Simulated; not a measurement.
# NaYN2, PBE: a self-consistent calculation at fixed positions

Program: an electronic-structure code (development build), plane waves with its own PAW datasets. The cell is a known structure type with other elements put in, then strained and with its atoms displaced. It was generated, and needn't be a real material.

## Input

Lengths are in Å, energies in eV and positions fractional. Keys for the starting density, mixing and convergence are left out.

```yaml
crystal:
  lattice:
    - [1.773453, 2.939721, -0.093385]
    - [-1.772399, 2.939112, -0.00243]
    - [-1.921418, 0.889079, 5.63037]
  atoms:
    - { symbol: Na, position: [0.514032, 0.998394, 0.520688] }
    - { symbol: "Y", position: [0.011108, 0.949922, 0.020722] }
    - { symbol: "N", position: [0.181905, 0.591495, 0.77174] }
    - { symbol: "N", position: [0.773576, 0.477619, 0.228974] }
kpoints:
  mp_grid: { grid: [6, 6, 3], shift: [0.5, 0.0, 0.0] }
magnetization:
  spin_polarized: false
scf:
  occupations: { method: fermi_dirac }
  lower_state_search: "off"
hamiltonian:
  pseudopotentials: { kind: paw }
  xc: pbe
basis:
  ecutwfc: 420
```

## Result

- Free energy: -6103.2839 eV per cell, -1525.8210 eV per atom (its zero depends on the PAW datasets)
- Energy extrapolated to zero smearing: -6103.2033 eV per cell
- Valence electrons: 30
- k-points at the start of the run: 54
- Spin: not polarised

Electrons near each atom are the smooth valence density's integral over a sphere (radii in Å: Na 1.40, Y 1.40, N 1.02). The spheres may overlap, only waves up to 11 Å⁻¹ are summed, and the values aren't ionic charges.

| Atom | Electrons |
|---|---|
| Na 1 | 8.51 |
| Y 2 | 9.21 |
| N 3 | 4.62 |
| N 4 | 4.67 |

Long-wave Fourier components of the smooth valence density, as its integral over the cell times exp(-iG·r), in electrons:

| h k l | d, Å | Re | Im |
|---|---|---|---|
| 0 0 1 | 5.593 | 1.72 | -0.08 |
| 0 1 1 | 3.001 | -4.68 | 2.54 |
| 1 0 0 | 2.953 | 0.52 | 0.52 |
| 1 1 0 | 2.910 | -1.15 | 1.69 |
| 1 0 -1 | 2.909 | 5.66 | -0.28 |
| 0 1 0 | 2.829 | 5.28 | 2.90 |
| 0 0 2 | 2.796 | 4.79 | -2.91 |
| 1 1 1 | 2.745 | 4.87 | -0.29 |
| 0 1 2 | 2.492 | 14.6 | -2.31 |
| 1 1 -1 | 2.444 | 15.3 | 1.37 |
| 1 0 1 | 2.389 | 14.9 | -1.33 |
| 1 0 -2 | 2.322 | -4.83 | -0.70 |
| 0 1 -1 | 2.220 | -1.51 | 0.48 |
| 1 1 2 | 2.176 | -3.55 | 1.96 |

This state isn't known to be the ground state.
